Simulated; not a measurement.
# TlBr, PBE: a self-consistent calculation at fixed positions

Program: an electronic-structure code (development build), plane waves with its own PAW datasets. The cell matches entry 9008825 of the Crystallography Open Database, at 1.003 times its volume per atom.

## Input

Lengths are in Å, energies in eV and positions fractional. Keys for the starting density, mixing and convergence are left out.

```yaml
crystal:
  lattice:
    - [3.98433, 0.0, 0.0]
    - [0.0, 3.98433, 0.0]
    - [0.0, 0.0, 3.98433]
  atoms:
    - { symbol: Tl, position: [0.0, 0.0, 0.0] }
    - { symbol: Br, position: [0.5, 0.5, 0.5] }
kpoints:
  mp_grid: { grid: [5, 5, 5], shift: [0.0, 0.0, 0.0] }
magnetization:
  spin_polarized: false
scf:
  occupations: { method: fermi_dirac, width: 0.1054 }
  lower_state_search: "off"
hamiltonian:
  pseudopotentials: { kind: paw }
  xc: pbe
basis:
  ecutwfc: 420
```

## Result

- Free energy: -14228.9954 eV per cell, -7114.4977 eV per atom (its zero depends on the PAW datasets)
- Energy extrapolated to zero smearing: -14228.9954 eV per cell
- Valence electrons: 20
- k-points at the start of the run: 10
- Spin: not polarised

Electrons near each atom are the smooth valence density's integral over a sphere (radii in Å: Tl 1.40, Br 1.40). The spheres may overlap, only waves up to 11 Å⁻¹ are summed, and the values aren't ionic charges.

| Atom | Electrons |
|---|---|
| Tl 1 | 11.12 |
| Br 2 | 6.03 |

Long-wave Fourier components of the smooth valence density, as its integral over the cell times exp(-iG·r), in electrons:

| h k l | d, Å | Re | Im |
|---|---|---|---|
| 0 0 1 | 3.984 | 4.46 | 0.00 |
| 0 1 0 | 3.984 | 4.46 | 0.00 |
| 1 0 0 | 3.984 | 4.46 | 0.00 |
| 0 1 1 | 2.817 | 8.98 | 0.00 |
| 0 1 -1 | 2.817 | 8.98 | 0.00 |
| 1 0 1 | 2.817 | 8.98 | 0.00 |
| 1 0 -1 | 2.817 | 8.98 | 0.00 |
| 1 1 0 | 2.817 | 8.98 | 0.00 |
| 1 -1 0 | 2.817 | 8.98 | 0.00 |
| 1 1 1 | 2.300 | 3.55 | 0.00 |
| 1 1 -1 | 2.300 | 3.55 | 0.00 |
| 1 -1 1 | 2.300 | 3.55 | 0.00 |
| 1 -1 -1 | 2.300 | 3.55 | 0.00 |
| 0 0 2 | 1.992 | 4.52 | 0.00 |

This state isn't known to be the ground state.
